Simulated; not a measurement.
# HgC4F6, r2SCAN: a self-consistent calculation at fixed positions

Program: an electronic-structure code (development build), plane waves with its own PAW datasets. The cell matches entry 4322527 of the Crystallography Open Database, at 0.982 times its volume per atom.

## Input

Lengths are in Å, energies in eV and positions fractional. Keys for the starting density, mixing and convergence are left out.

```yaml
crystal:
  lattice:
    - [4.926656, 0.0, 0.0]
    - [-1.681455, 5.445356, 0.0]
    - [-2.102895, -2.322805, 5.530181]
  atoms:
    - { symbol: Hg, position: [0.0, 0.0, 0.0] }
    - { symbol: C, position: [0.211, 0.131, 0.8091] }
    - { symbol: C, position: [0.789, 0.869, 0.1909] }
    - { symbol: F, position: [0.3881, 0.0127, 0.7443] }
    - { symbol: F, position: [0.6119, 0.9873, 0.2557] }
    - { symbol: C, position: [0.192, 0.324, 0.7372] }
    - { symbol: C, position: [0.808, 0.676, 0.2628] }
    - { symbol: F, position: [0.3306, 0.4104, 0.617] }
    - { symbol: F, position: [0.6694, 0.5896, 0.383] }
    - { symbol: F, position: [0.028, 0.4587, 0.7829] }
    - { symbol: F, position: [0.972, 0.5413, 0.2171] }
kpoints:
  mp_grid: { grid: [4, 4, 3], shift: [0.5, 0.0, 0.0] }
magnetization:
  spin_polarized: false
scf:
  occupations: { method: fermi_dirac }
  lower_state_search: "off"
hamiltonian:
  pseudopotentials: { kind: paw }
  xc: r2scan
basis:
  ecutwfc: 500
```

## Result

- Free energy: -19684.9536 eV per cell, -1789.5412 eV per atom (its zero depends on the PAW datasets)
- Energy extrapolated to zero smearing: -19684.9536 eV per cell
- Valence electrons: 78
- k-points at the start of the run: 24
- Spin: not polarised

Electrons near each atom are the smooth valence density's integral over a sphere (radii in Å: Hg 1.40, C 1.06, F 0.96). The spheres may overlap, only waves up to 11 Å⁻¹ are summed, and the values aren't ionic charges.

| Atom | Electrons |
|---|---|
| Hg 1 | 18.95 |
| C 2 | 4.94 |
| C 3 | 4.94 |
| F 4 | 6.86 |
| F 5 | 6.86 |
| C 6 | 5.77 |
| C 7 | 5.77 |
| F 8 | 6.94 |
| F 9 | 6.94 |
| F 10 | 6.89 |
| F 11 | 6.89 |

Long-wave Fourier components of the smooth valence density, as its integral over the cell times exp(-iG·r), in electrons:

| h k l | d, Å | Re | Im |
|---|---|---|---|
| 0 0 1 | 5.530 | 11.6 | 0.00 |
| 0 1 0 | 5.021 | 7.93 | 0.00 |
| 0 1 -1 | 4.742 | 4.54 | 0.00 |
| 1 0 -1 | 4.423 | -4.74 | 0.00 |
| 1 0 0 | 4.232 | 15.7 | 0.00 |
| 1 -1 0 | 4.206 | 15.5 | 0.00 |
| 1 -1 -1 | 3.542 | 7.88 | 0.00 |
| 1 -1 1 | 3.182 | 4.05 | 0.00 |
| 0 1 1 | 3.158 | 33.5 | 0.00 |
| 1 1 -1 | 3.133 | 7.42 | 0.00 |
| 1 0 -2 | 2.991 | 14.6 | 0.00 |
| 0 1 -2 | 2.953 | 12.6 | 0.00 |
| 1 0 1 | 2.817 | 40.2 | 0.00 |
| 0 0 2 | 2.765 | -13.7 | 0.00 |

This state isn't known to be the ground state.
